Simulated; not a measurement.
# Pt6In2OAl, PBE: a self-consistent calculation at fixed positions

Program: an electronic-structure code (development build), plane waves with its own PAW datasets. The cell is a stack of two films. It was generated, and needn't be a real material.

## Input

Lengths are in Å, energies in eV and positions fractional. Keys for the starting density, mixing and convergence are left out.

```yaml
crystal:
  lattice:
    - [3.92781, -0.001749, -0.070566]
    - [-0.001749, 3.980126, 0.04824]
    - [-0.20209, 0.13815, 11.441507]
  atoms:
    - { symbol: Pt, position: [0.329266, 0.02839, 0.086452] }
    - { symbol: Pt, position: [0.326586, 0.960628, 0.431142] }
    - { symbol: Pt, position: [0.319225, 0.526261, 0.249805] }
    - { symbol: Pt, position: [0.246166, 0.608989, 0.620373] }
    - { symbol: Pt, position: [0.701462, 0.477631, 0.115027] }
    - { symbol: Pt, position: [0.691386, 0.578678, 0.445312] }
    - { symbol: In, position: [0.685527, 0.025553, 0.247177] }
    - { symbol: In, position: [0.693259, 0.946222, 0.601596] }
    - { symbol: O, position: [0.405123, 0.804692, 0.861038] }
    - { symbol: Al, position: [0.950599, 0.318019, 0.883807] }
kpoints:
  mp_grid: { grid: [5, 5, 2], shift: [0.5, 0.0, 0.5] }
magnetization:
  spin_polarized: false
scf:
  occupations: { method: fermi_dirac }
  lower_state_search: "off"
hamiltonian:
  pseudopotentials: { kind: paw }
  xc: pbe
basis:
  ecutwfc: 420
```

## Result

- Free energy: -87423.3409 eV per cell, -8742.3341 eV per atom (its zero depends on the PAW datasets)
- Energy extrapolated to zero smearing: -87423.2321 eV per cell
- Valence electrons: 143
- k-points at the start of the run: 25
- Spin: not polarised

Electrons near each atom are the smooth valence density's integral over a sphere (radii in Å: Pt 1.40, In 1.40, O 0.95, Al 1.40). The spheres may overlap, only waves up to 11 Å⁻¹ are summed, and the values aren't ionic charges.

| Atom | Electrons |
|---|---|
| Pt 1 | 17.35 |
| Pt 2 | 17.81 |
| Pt 3 | 17.66 |
| Pt 4 | 17.23 |
| Pt 5 | 17.74 |
| Pt 6 | 17.77 |
| In 7 | 12.47 |
| In 8 | 12.30 |
| O 9 | 5.31 |
| Al 10 | 1.43 |

Long-wave Fourier components of the smooth valence density, as its integral over the cell times exp(-iG·r), in electrons:

| h k l | d, Å | Re | Im |
|---|---|---|---|
| 0 0 1 | 11.434 | -20.7 | -37.6 |
| 0 0 2 | 5.717 | 8.12 | -26.5 |
| 0 1 0 | 3.979 | -3.20 | 21.6 |
| 1 0 0 | 3.926 | -36.7 | -9.24 |
| 0 0 3 | 3.811 | -12.4 | -3.61 |
| 0 1 1 | 3.787 | -6.82 | -14.4 |
| 1 0 -1 | 3.754 | -2.17 | -14.7 |
| 0 1 -1 | 3.730 | 10.9 | -21.4 |
| 1 0 1 | 3.673 | 5.65 | 14.1 |
| 0 1 2 | 3.304 | 5.13 | 11.0 |
| 1 0 -2 | 3.291 | -2.85 | 2.64 |
| 0 1 -2 | 3.230 | 11.2 | -1.43 |
| 1 0 2 | 3.184 | -0.51 | 4.24 |
| 0 0 4 | 2.858 | -18.5 | 3.26 |

This state isn't known to be the ground state.
